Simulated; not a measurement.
# C4Pt2Rb4, a composed functional: a self-consistent calculation at fixed positions

Program: an electronic-structure code (development build), plane waves with its own PAW datasets. The cell is strained, with displaced atoms. It was generated, and needn't be a real material.

## Input

Lengths are in Å, energies in eV and positions fractional. Keys for the starting density, mixing and convergence are left out.

```yaml
crystal:
  lattice:
    - [5.597996, 0.0027, 0.112205]
    - [-2.687471, 4.611778, 5.182862]
    - [2.90585, -4.749932, 5.418018]
  atoms:
    - { symbol: C, position: [0.003411, 0.201055, 0.164668] }
    - { symbol: C, position: [0.977701, 0.698826, 0.690145] }
    - { symbol: C, position: [0.020619, 0.313537, 0.291132] }
    - { symbol: C, position: [0.013821, 0.834984, 0.783149] }
    - { symbol: Pt, position: [0.978984, 0.993731, 0.991624] }
    - { symbol: Pt, position: [0.998528, 0.500043, 0.50834] }
    - { symbol: Rb, position: [0.332146, 0.965609, 0.29644] }
    - { symbol: Rb, position: [0.365186, 0.470818, 0.799767] }
    - { symbol: Rb, position: [0.68704, 0.538843, 0.206951] }
    - { symbol: Rb, position: [0.667525, 0.056612, 0.700874] }
kpoints:
  mp_grid: { grid: [4, 3, 3], shift: [0.5, 0.0, 0.0] }
magnetization:
  spin_polarized: false
scf:
  occupations: { method: gaussian, width: 0.0369 }
  lower_state_search: "off"
hamiltonian:
  pseudopotentials: { kind: paw }
  xc: { exchange: rpbe, correlation: vwn5 }
basis:
  ecutwfc: 420
```

## Result

- Free energy: -39557.2170 eV per cell, -3955.7217 eV per atom (its zero depends on the PAW datasets)
- Energy extrapolated to zero smearing: -39557.2170 eV per cell
- Valence electrons: 88
- k-points at the start of the run: 18
- Spin: not polarised

Electrons near each atom are the smooth valence density's integral over a sphere (radii in Å: C 1.06, Pt 1.40, Rb 1.40). The spheres may overlap, only waves up to 11 Å⁻¹ are summed, and the values aren't ionic charges.

| Atom | Electrons |
|---|---|
| C 1 | 4.28 |
| C 2 | 4.40 |
| C 3 | 4.20 |
| C 4 | 4.45 |
| Pt 5 | 17.28 |
| Pt 6 | 17.14 |
| Rb 7 | 7.48 |
| Rb 8 | 7.49 |
| Rb 9 | 7.48 |
| Rb 10 | 7.49 |

Long-wave Fourier components of the smooth valence density, as its integral over the cell times exp(-iG·r), in electrons:

| h k l | d, Å | Re | Im |
|---|---|---|---|
| 0 0 1 | 7.108 | 0.22 | 1.91 |
| 0 1 0 | 6.925 | 0.09 | -0.15 |
| 0 1 1 | 5.296 | 19.2 | 0.32 |
| 1 0 1 | 5.032 | -1.03 | 1.86 |
| 1 -1 0 | 4.866 | 0.65 | -0.49 |
| 1 0 0 | 4.806 | 30.0 | 2.86 |
| 1 -1 1 | 4.799 | 30.9 | 4.17 |
| 0 1 -1 | 4.681 | 29.3 | -1.27 |
| 1 0 2 | 3.645 | 35.8 | -1.57 |
| 1 1 1 | 3.598 | 0.34 | 4.48 |
| 0 0 2 | 3.554 | -0.31 | -1.67 |
| 1 -1 -1 | 3.522 | 33.8 | 1.35 |
| 1 -2 0 | 3.474 | -0.62 | -0.66 |
| 0 2 0 | 3.463 | 34.2 | 0.42 |

This state isn't known to be the ground state.
